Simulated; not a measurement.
# Al2ZnSe4, a composed functional: a self-consistent calculation at fixed positions

Program: an electronic-structure code (development build), plane waves with its own PAW datasets. The cell is a known structure type with other elements put in, then strained and with its atoms displaced. It was generated, and needn't be a real material.

## Input

Lengths are in Å, energies in eV and positions fractional. Keys for the starting density, mixing and convergence are left out.

```yaml
crystal:
  lattice:
    - [0.004698, 5.580231, 0.001823]
    - [5.58563, 0.004698, -0.002237]
    - [2.797269, 2.79075, -5.258447]
  atoms:
    - { symbol: Al, position: [0.745221, 0.255821, 0.531737] }
    - { symbol: Zn, position: [0.026281, 0.013127, 0.005312] }
    - { symbol: Se, position: [0.368244, 0.362285, 0.746166] }
    - { symbol: Se, position: [0.635609, 0.127215, 0.230632] }
    - { symbol: Se, position: [0.922125, 0.929154, 0.662283] }
    - { symbol: Se, position: [0.119493, 0.596208, 0.290443] }
    - { symbol: Al, position: [0.528399, 0.503966, 0.006466] }
kpoints:
  mp_grid: { grid: [4, 4, 4], shift: [0.5, 0.5, 0.5] }
magnetization:
  spin_polarized: false
scf:
  occupations: { method: fermi_dirac }
  lower_state_search: "off"
hamiltonian:
  pseudopotentials: { kind: paw }
  xc: { exchange: { slater: 0.15, pbe: 0.85 }, correlation: pbe }
basis:
  ecutwfc: 420
```

## Result

- Free energy: -26172.4529 eV per cell, -3738.9218 eV per atom (its zero depends on the PAW datasets)
- Energy extrapolated to zero smearing: -26172.4529 eV per cell
- Valence electrons: 82
- k-points at the start of the run: 32
- Spin: not polarised

Electrons near each atom are the smooth valence density's integral over a sphere (radii in Å: Al 1.40, Zn 1.40, Se 1.40). The spheres may overlap, only waves up to 11 Å⁻¹ are summed, and the values aren't ionic charges.

| Atom | Electrons |
|---|---|
| Al 1 | 2.78 |
| Zn 2 | 11.51 |
| Se 3 | 15.32 |
| Se 4 | 15.20 |
| Se 5 | 15.18 |
| Se 6 | 15.18 |
| Al 7 | 2.12 |

Long-wave Fourier components of the smooth valence density, as its integral over the cell times exp(-iG·r), in electrons:

| h k l | d, Å | Re | Im |
|---|---|---|---|
| 0 0 1 | 5.258 | 0.94 | -1.60 |
| 0 1 1 | 4.935 | 9.91 | -2.52 |
| 0 1 0 | 4.931 | 10.4 | -8.94 |
| 1 0 0 | 4.931 | 12.4 | -2.58 |
| 1 0 1 | 4.928 | 4.34 | -2.42 |
| 1 1 1 | 3.951 | 9.11 | -3.38 |
| 1 -1 0 | 3.944 | 9.42 | 1.59 |
| 1 1 2 | 3.159 | 14.9 | -46.2 |
| 1 1 0 | 3.159 | 13.3 | 40.4 |
| 1 -1 -1 | 3.157 | 2.83 | -43.9 |
| 1 -1 1 | 3.154 | 7.03 | 41.0 |
| 0 1 2 | 2.970 | 9.55 | -7.79 |
| 1 0 -1 | 2.969 | -4.22 | -1.24 |
| 0 1 -1 | 2.968 | 3.55 | -7.34 |

This state isn't known to be the ground state.
